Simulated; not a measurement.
# PbS, a composed functional: a self-consistent calculation at fixed positions

Program: an electronic-structure code (development build), plane waves with its own PAW datasets. The cell matches entry 9013403 of the Crystallography Open Database, at 0.992 times its volume per atom.

## Input

Lengths are in Å, energies in eV and positions fractional. Keys for the starting density, mixing and convergence are left out.

```yaml
crystal:
  lattice:
    - [0.0, 2.957552, 2.957552]
    - [2.957552, 0.0, 2.957552]
    - [2.957552, 2.957552, 0.0]
  atoms:
    - { symbol: Pb, position: [0.0, 0.0, 0.0] }
    - { symbol: S, position: [0.5, 0.5, 0.5] }
kpoints:
  mp_grid: { grid: [3, 3, 3], shift: [0, 0, 0] }
magnetization:
  spin_polarized: false
scf:
  occupations: { method: gaussian, width: 0.037 }
hamiltonian:
  pseudopotentials: { kind: paw }
  xc: { preset: r2scan0, exx: 0.092 }
basis:
  ecutwfc: 500
```

## Result

The hybrid ran on the mesh above. Its free energy and density were then corrected to a 5×5×5 mesh, by adding the change that an r2SCAN run showed between the two meshes.

- Free energy: -12826.9354 eV per cell, -6413.4677 eV per atom (its zero depends on the PAW datasets)
- Valence electrons: 20
- k-points at the start of the run: 4
- Spin: not polarised

Electrons near each atom are the smooth valence density's integral over a sphere (radii in Å: Pb 1.40, S 1.32). The spheres may overlap, only waves up to 11 Å⁻¹ are summed, and the values aren't ionic charges.

| Atom | Electrons |
|---|---|
| Pb 1 | 11.85 |
| S 2 | 5.28 |

Long-wave Fourier components of the smooth valence density, as its integral over the cell times exp(-iG·r), in electrons:

| h k l | d, Å | Re | Im |
|---|---|---|---|
| 0 0 1 | 3.415 | 5.15 | 0.00 |
| 0 1 0 | 3.415 | 5.15 | 0.00 |
| 1 0 0 | 3.415 | 5.15 | 0.00 |
| 1 1 1 | 3.415 | 5.15 | 0.00 |
| 0 1 1 | 2.958 | 9.96 | 0.00 |
| 1 0 1 | 2.958 | 9.96 | 0.00 |
| 1 1 0 | 2.958 | 9.96 | 0.00 |
| 0 1 -1 | 2.091 | 5.59 | 0.00 |
| 1 0 -1 | 2.091 | 5.59 | 0.00 |
| 1 1 2 | 2.091 | 5.59 | 0.00 |
| 1 2 1 | 2.091 | 5.59 | 0.00 |
| 1 -1 0 | 2.091 | 5.59 | 0.00 |
| 2 1 1 | 2.091 | 5.59 | 0.00 |
| 0 1 2 | 1.784 | 3.13 | 0.00 |

This state isn't known to be the ground state.
